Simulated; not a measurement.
# F4S4Hg6, r2SCAN: a self-consistent calculation at fixed positions

Program: an electronic-structure code (development build), plane waves with its own PAW datasets. The cell is disordered. It was generated, and needn't be a real material.

## Input

Lengths are in Å, energies in eV and positions fractional. Keys for the starting density, mixing and convergence are left out.

```yaml
crystal:
  lattice:
    - [6.016384, -0.023011, 0.257338]
    - [0.855812, 7.007254, -0.436502]
    - [-1.101144, 0.661637, 6.59249]
  atoms:
    - { symbol: F, position: [0.49386, 0.193072, 0.428766] }
    - { symbol: F, position: [0.896893, 0.57963, 0.769289] }
    - { symbol: F, position: [0.969633, 0.715257, 0.025189] }
    - { symbol: F, position: [0.187903, 0.834738, 0.872778] }
    - { symbol: S, position: [0.527352, 0.972601, 0.740605] }
    - { symbol: S, position: [0.782027, 0.672767, 0.42269] }
    - { symbol: S, position: [0.92411, 0.108763, 0.836938] }
    - { symbol: S, position: [0.316371, 0.26754, 0.921336] }
    - { symbol: Hg, position: [0.772929, 0.421141, 0.080121] }
    - { symbol: Hg, position: [0.428612, 0.585666, 0.693795] }
    - { symbol: Hg, position: [0.45581, 0.933209, 0.170218] }
    - { symbol: Hg, position: [0.072831, 0.324605, 0.525631] }
    - { symbol: Hg, position: [0.957735, 0.997008, 0.255748] }
    - { symbol: Hg, position: [0.3155, 0.537384, 0.235918] }
kpoints:
  mp_grid: { grid: [3, 3, 3], shift: [0.0, 0.0, 0.0] }
magnetization:
  spin_polarized: false
scf:
  occupations: { method: cold, width: 0.1604 }
  lower_state_search: "off"
hamiltonian:
  pseudopotentials: { kind: paw }
  xc: r2scan
basis:
  ecutwfc: 500
```

## Result

- Free energy: -89818.5591 eV per cell, -6415.6114 eV per atom (its zero depends on the PAW datasets)
- Energy extrapolated to zero smearing: -89818.5662 eV per cell
- Valence electrons: 172
- k-points at the start of the run: 14
- Spin: not polarised

Electrons near each atom are the smooth valence density's integral over a sphere (radii in Å: F 0.96, S 1.32, Hg 1.40). The spheres may overlap, only waves up to 11 Å⁻¹ are summed, and the values aren't ionic charges.

| Atom | Electrons |
|---|---|
| F 1 | 6.62 |
| F 2 | 6.61 |
| F 3 | 6.62 |
| F 4 | 6.60 |
| S 5 | 4.84 |
| S 6 | 4.94 |
| S 7 | 4.89 |
| S 8 | 5.02 |
| Hg 9 | 18.36 |
| Hg 10 | 18.36 |
| Hg 11 | 18.38 |
| Hg 12 | 18.39 |
| Hg 13 | 18.43 |
| Hg 14 | 18.43 |

Long-wave Fourier components of the smooth valence density, as its integral over the cell times exp(-iG·r), in electrons:

| h k l | d, Å | Re | Im |
|---|---|---|---|
| 0 1 0 | 7.023 | -18.1 | 2.84 |
| 0 0 1 | 6.663 | 9.63 | -23.5 |
| 1 0 0 | 5.935 | 1.78 | -11.9 |
| 0 1 1 | 4.912 | 3.14 | -1.71 |
| 1 1 0 | 4.821 | 8.88 | -9.29 |
| 0 1 -1 | 4.759 | 8.42 | 32.9 |
| 1 0 -1 | 4.736 | -4.50 | 13.1 |
| 1 -1 0 | 4.292 | -2.27 | 15.6 |
| 1 0 1 | 4.180 | 1.57 | 10.1 |
| 1 1 -1 | 4.063 | 3.87 | -0.34 |
| 1 -1 -1 | 3.803 | -18.8 | -30.6 |
| 1 1 1 | 3.766 | 18.7 | -9.04 |
| 0 2 0 | 3.511 | 30.8 | 5.10 |
| 1 -1 1 | 3.440 | -14.8 | -26.1 |

This state isn't known to be the ground state.
